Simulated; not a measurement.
# I2La2, PBE: a self-consistent calculation at fixed positions

Program: an electronic-structure code (development build), plane waves with its own PAW datasets. The cell is strained, with displaced atoms. It was generated, and needn't be a real material.

## Input

Lengths are in Å, energies in eV and positions fractional. Keys for the starting density, mixing and convergence are left out.

```yaml
crystal:
  lattice:
    - [3.856339, -0.099, 0.037528]
    - [-2.013906, 3.355921, -0.020323]
    - [0.09276, -0.00445, 9.549211]
  atoms:
    - { symbol: I, position: [0.326448, 0.694955, 0.245281] }
    - { symbol: I, position: [0.690101, 0.373995, 0.739076] }
    - { symbol: La, position: [0.976224, 0.964643, 0.989822] }
    - { symbol: La, position: [0.866865, 0.996786, 0.493179] }
kpoints:
  mp_grid: { grid: [6, 5, 2], shift: [0.0, 0.0, 0.5] }
magnetization:
  spin_polarized: false
scf:
  occupations: { method: fermi_dirac }
  lower_state_search: "off"
hamiltonian:
  pseudopotentials: { kind: paw }
  xc: pbe
basis:
  ecutwfc: 420
```

## Result

- Free energy: -27529.6425 eV per cell, -6882.4106 eV per atom (its zero depends on the PAW datasets)
- Energy extrapolated to zero smearing: -27529.6064 eV per cell
- Valence electrons: 56
- k-points at the start of the run: 30
- Spin: not polarised

Electrons near each atom are the smooth valence density's integral over a sphere (radii in Å: I 1.40, La 1.40). The spheres may overlap, only waves up to 11 Å⁻¹ are summed, and the values aren't ionic charges.

| Atom | Electrons |
|---|---|
| I 1 | 15.22 |
| I 2 | 15.23 |
| La 3 | 8.31 |
| La 4 | 8.35 |

Long-wave Fourier components of the smooth valence density, as its integral over the cell times exp(-iG·r), in electrons:

| h k l | d, Å | Re | Im |
|---|---|---|---|
| 0 0 1 | 9.548 | -0.64 | 0.17 |
| 0 0 2 | 4.774 | -12.7 | -1.11 |
| 1 -1 0 | 3.405 | -3.99 | 1.15 |
| 0 1 0 | 3.303 | -2.28 | 3.62 |
| 1 0 0 | 3.255 | -1.53 | 4.50 |
| 1 -1 1 | 3.225 | 19.3 | 0.41 |
| 1 -1 -1 | 3.190 | -16.2 | -5.68 |
| 0 0 3 | 3.183 | 1.17 | 0.47 |
| 0 1 -1 | 3.122 | -16.9 | 5.38 |
| 0 1 1 | 3.121 | 17.4 | -2.06 |
| 1 0 1 | 3.097 | -17.3 | -2.25 |
| 1 0 -1 | 3.066 | 20.0 | -4.55 |
| 1 -1 2 | 2.795 | 15.0 | 5.50 |
| 1 -1 -2 | 2.750 | 16.6 | 2.24 |

This state isn't known to be the ground state.
